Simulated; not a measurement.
# Mn14, PBE: a self-consistent calculation at fixed positions

Program: an electronic-structure code (development build), plane waves with its own PAW datasets. The cell is a slab in vacuum. It was generated, and needn't be a real material.

## Input

Lengths are in Å, energies in eV and positions fractional. Keys for the starting density, mixing and convergence are left out.

```yaml
crystal:
  lattice:
    - [3.643088, 0.0, 0.0]
    - [-0.386593, 9.796716, 0.0]
    - [0.0, 0.0, 16.454039]
  atoms:
    - { symbol: Mn, position: [0.992761, 0.142796, 0.315031] }
    - { symbol: Mn, position: [0.501116, 0.785387, 0.156856] }
    - { symbol: Mn, position: [0.511752, 0.401721, 0.112736] }
    - { symbol: Mn, position: [0.000196, 0.390328, 0.228811] }
    - { symbol: Mn, position: [0.479571, 0.939253, 0.296381] }
    - { symbol: Mn, position: [0.00355, 0.758821, 0.257431] }
    - { symbol: Mn, position: [0.984968, 0.215238, 0.070908] }
    - { symbol: Mn, position: [0.508692, 0.016621, 0.057535] }
    - { symbol: Mn, position: [0.970212, 0.599411, 0.124863] }
    - { symbol: Mn, position: [0.498703, 0.620635, 0.009396] }
    - { symbol: Mn, position: [0.00298, 0.987353, 0.178065] }
    - { symbol: Mn, position: [0.505368, 0.176972, 0.192528] }
    - { symbol: Mn, position: [0.011341, 0.828192, 0.032621] }
    - { symbol: Mn, position: [0.476873, 0.563125, 0.250958] }
kpoints:
  mp_grid: { grid: [5, 2, 1], shift: [0.5, 0.0, 0.0] }
magnetization:
  spin_polarized: false
scf:
  occupations: { method: gaussian, width: 0.0573 }
  lower_state_search: "off"
hamiltonian:
  pseudopotentials: { kind: paw }
  xc: pbe
basis:
  ecutwfc: 420
```

## Result

- Free energy: -54558.7987 eV per cell, -3897.0570 eV per atom (its zero depends on the PAW datasets)
- Energy extrapolated to zero smearing: -54558.7577 eV per cell
- Valence electrons: 210
- k-points at the start of the run: 6
- Spin: not polarised

Electrons near each atom are the smooth valence density's integral over a sphere (radii in Å: Mn 1.40). The spheres may overlap, only waves up to 11 Å⁻¹ are summed, and the values aren't ionic charges.

| Atom | Electrons |
|---|---|
| Mn 1 | 14.04 |
| Mn 2 | 14.53 |
| Mn 3 | 14.37 |
| Mn 4 | 14.31 |
| Mn 5 | 14.21 |
| Mn 6 | 14.46 |
| Mn 7 | 14.15 |
| Mn 8 | 14.25 |
| Mn 9 | 14.47 |
| Mn 10 | 14.05 |
| Mn 11 | 14.46 |
| Mn 12 | 14.36 |
| Mn 13 | 14.17 |
| Mn 14 | 14.31 |

Long-wave Fourier components of the smooth valence density, as its integral over the cell times exp(-iG·r), in electrons:

| h k l | d, Å | Re | Im |
|---|---|---|---|
| 0 0 1 | 16.454 | 89.0 | -147 |
| 0 1 0 | 9.797 | 13.0 | 14.3 |
| 0 1 1 | 8.418 | 0.22 | 2.16 |
| 0 1 -1 | 8.418 | -6.63 | 22.5 |
| 0 0 2 | 8.227 | -39.7 | -73.8 |
| 0 1 2 | 6.300 | -1.03 | 13.5 |
| 0 1 -2 | 6.300 | -3.42 | -2.15 |
| 0 0 3 | 5.485 | -1.66 | 2.87 |
| 0 2 0 | 4.898 | 1.24 | -11.6 |
| 0 1 3 | 4.786 | 6.86 | 4.78 |
| 0 1 -3 | 4.786 | 23.6 | 13.4 |
| 0 2 1 | 4.695 | -7.15 | -7.74 |
| 0 2 -1 | 4.695 | 0.64 | -1.59 |
| 0 2 2 | 4.209 | -1.13 | -2.88 |

This state isn't known to be the ground state.
